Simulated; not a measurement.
# Au8Sr4Si8, a composed functional: a self-consistent calculation at fixed positions

Program: an electronic-structure code (development build), plane waves with its own PAW datasets. The cell is strained, with displaced atoms. It was generated, and needn't be a real material.

## Input

Lengths are in Å, energies in eV and positions fractional. Keys for the starting density, mixing and convergence are left out.

```yaml
crystal:
  lattice:
    - [2.145796, 2.140648, 4.976754]
    - [6.428519, -2.14381, -4.971568]
    - [2.138199, 6.43806, -4.980425]
  atoms:
    - { symbol: Au, position: [0.221835, 0.071644, 0.619428] }
    - { symbol: Au, position: [0.684167, 0.566884, 0.620036] }
    - { symbol: Au, position: [0.934095, 0.284278, 0.123689] }
    - { symbol: Au, position: [0.445638, 0.813122, 0.125988] }
    - { symbol: Au, position: [0.556185, 0.189085, 0.87736] }
    - { symbol: Au, position: [0.08383, 0.697581, 0.878736] }
    - { symbol: Au, position: [0.299726, 0.416424, 0.371719] }
    - { symbol: Au, position: [0.798787, 0.920814, 0.372098] }
    - { symbol: Sr, position: [0.994578, 0.977113, 0.980404] }
    - { symbol: Sr, position: [0.486191, 0.512716, 0.971257] }
    - { symbol: Sr, position: [0.74987, 0.262815, 0.501929] }
    - { symbol: Sr, position: [0.285748, 0.759064, 0.519737] }
    - { symbol: Si, position: [0.204079, 0.171746, 0.30647] }
    - { symbol: Si, position: [0.709089, 0.678387, 0.32551] }
    - { symbol: Si, position: [0.942133, 0.400639, 0.802443] }
    - { symbol: Si, position: [0.477008, 0.906213, 0.824029] }
    - { symbol: Si, position: [0.555662, 0.123652, 0.172194] }
    - { symbol: Si, position: [0.075202, 0.592844, 0.176547] }
    - { symbol: Si, position: [0.286309, 0.3375, 0.698814] }
    - { symbol: Si, position: [0.801212, 0.854257, 0.682741] }
kpoints:
  mp_grid: { grid: [3, 3, 3], shift: [0.0, 0.5, 0.5] }
magnetization:
  spin_polarized: false
scf:
  occupations: { method: fermi_dirac }
  lower_state_search: "off"
hamiltonian:
  pseudopotentials: { kind: paw }
  xc: { exchange: { rpw86: 0.53, rpbe: 0.47 }, correlation: vwn5 }
basis:
  ecutwfc: 420
```

## Result

- Free energy: -126038.6992 eV per cell, -6301.9350 eV per atom (its zero depends on the PAW datasets)
- Energy extrapolated to zero smearing: -126038.5775 eV per cell
- Valence electrons: 224
- k-points at the start of the run: 14
- Spin: not polarised

Electrons near each atom are the smooth valence density's integral over a sphere (radii in Å: Au 1.40, Sr 1.40, Si 1.40). The spheres may overlap, only waves up to 11 Å⁻¹ are summed, and the values aren't ionic charges.

| Atom | Electrons |
|---|---|
| Au 1 | 18.24 |
| Au 2 | 18.30 |
| Au 3 | 18.38 |
| Au 4 | 18.31 |
| Au 5 | 18.36 |
| Au 6 | 18.28 |
| Au 7 | 18.31 |
| Au 8 | 18.36 |
| Sr 9 | 8.20 |
| Sr 10 | 8.18 |
| Sr 11 | 8.17 |
| Sr 12 | 8.17 |
| Si 13 | 4.12 |
| Si 14 | 4.24 |
| Si 15 | 3.73 |
| Si 16 | 3.89 |
| Si 17 | 3.94 |
| Si 18 | 3.82 |
| Si 19 | 3.77 |
| Si 20 | 3.69 |

Long-wave Fourier components of the smooth valence density, as its integral over the cell times exp(-iG·r), in electrons:

| h k l | d, Å | Re | Im |
|---|---|---|---|
| 0 0 1 | 7.884 | 0.56 | 2.41 |
| 0 1 0 | 7.531 | 3.72 | -0.30 |
| 0 1 1 | 6.638 | 0.97 | -0.52 |
| 1 0 0 | 5.525 | -7.05 | -2.54 |
| 1 -1 0 | 5.246 | 1.89 | 2.67 |
| 1 -1 -1 | 4.977 | -99.1 | 6.06 |
| 0 1 -1 | 4.728 | 4.16 | 3.05 |
| 1 0 -1 | 4.573 | -0.31 | 1.89 |
| 1 0 1 | 4.477 | 5.81 | -4.34 |
| 0 1 2 | 4.085 | -0.43 | -0.08 |
| 0 0 2 | 3.942 | 15.0 | 1.84 |
| 1 1 0 | 3.939 | 8.98 | -0.23 |
| 1 -1 1 | 3.938 | 15.8 | 0.42 |
| 0 2 1 | 3.936 | 14.1 | 1.18 |

This state isn't known to be the ground state.
